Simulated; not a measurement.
# F8Co3Cs3, r2SCAN: a self-consistent calculation at fixed positions

Program: an electronic-structure code (development build), plane waves with its own PAW datasets. The cell is a crystal's, with a point defect. It was generated, and needn't be a real material.

## Input

Lengths are in Å, energies in eV and positions fractional. Keys for the starting density, mixing and convergence are left out.

```yaml
crystal:
  lattice:
    - [3.14378, 5.3571, 0.008714]
    - [-3.052264, 5.304263, -0.025096]
    - [-3.041631, 1.738963, 7.495759]
  atoms:
    - { symbol: F, position: [0.701154, 0.016926, 0.692461] }
    - { symbol: F, position: [0.274038, 0.026183, 0.682769] }
    - { symbol: F, position: [0.706112, 0.590504, 0.697148] }
    - { symbol: F, position: [0.708253, 0.994361, 0.311413] }
    - { symbol: F, position: [0.292081, 0.99074, 0.313879] }
    - { symbol: F, position: [0.295236, 0.419954, 0.316782] }
    - { symbol: Co, position: [0.51819, 0.986105, 0.498823] }
    - { symbol: Cs, position: [0.999175, 0.003489, 0.999562] }
    - { symbol: F, position: [0.995521, 0.501566, 0.001249] }
    - { symbol: F, position: [0.490048, 0.004993, 0.993169] }
    - { symbol: Co, position: [0.366314, 0.254788, 0.132206] }
    - { symbol: Co, position: [0.633791, 0.745031, 0.875134] }
    - { symbol: Cs, position: [0.207399, 0.567199, 0.655162] }
    - { symbol: Cs, position: [0.771784, 0.426832, 0.349208] }
kpoints:
  mp_grid: { grid: [4, 4, 3], shift: [0.5, 0.5, 0.5] }
magnetization:
  spin_polarized: false
scf:
  occupations: { method: fermi_dirac, width: 0.0185 }
  lower_state_search: "off"
hamiltonian:
  pseudopotentials: { kind: paw }
  xc: r2scan
basis:
  ecutwfc: 500
```

## Result

- Free energy: -38934.9198 eV per cell, -2781.0657 eV per atom (its zero depends on the PAW datasets)
- Energy extrapolated to zero smearing: -38934.8944 eV per cell
- Valence electrons: 134
- k-points at the start of the run: 24
- Spin: not polarised

Electrons near each atom are the smooth valence density's integral over a sphere (radii in Å: F 0.96, Co 1.39, Cs 1.40). The spheres may overlap, only waves up to 11 Å⁻¹ are summed, and the values aren't ionic charges.

| Atom | Electrons |
|---|---|
| F 1 | 6.73 |
| F 2 | 6.70 |
| F 3 | 6.73 |
| F 4 | 6.73 |
| F 5 | 6.72 |
| F 6 | 6.71 |
| Co 7 | 16.49 |
| Cs 8 | 6.72 |
| F 9 | 6.74 |
| F 10 | 6.73 |
| Co 11 | 16.45 |
| Co 12 | 16.57 |
| Cs 13 | 6.69 |
| Cs 14 | 6.69 |

Long-wave Fourier components of the smooth valence density, as its integral over the cell times exp(-iG·r), in electrons:

| h k l | d, Å | Re | Im |
|---|---|---|---|
| 0 0 1 | 7.515 | 3.29 | -0.02 |
| 1 0 0 | 5.258 | -36.6 | 1.40 |
| 1 1 0 | 5.191 | -50.8 | 0.37 |
| 0 1 1 | 5.162 | -39.1 | -0.26 |
| 1 0 -1 | 4.853 | 27.3 | -1.78 |
| 0 1 0 | 4.829 | 23.8 | 0.04 |
| 1 1 1 | 4.813 | 11.8 | -2.31 |
| 1 0 1 | 3.913 | -10.6 | 0.40 |
| 1 1 -1 | 3.879 | -22.6 | -0.32 |
| 0 1 2 | 3.846 | -9.98 | 2.43 |
| 0 0 2 | 3.757 | -0.02 | 1.58 |
| 0 1 -1 | 3.458 | 14.1 | -0.37 |
| 1 0 -2 | 3.447 | 16.8 | 3.09 |
| 1 1 2 | 3.437 | 2.85 | -0.98 |

This state isn't known to be the ground state.
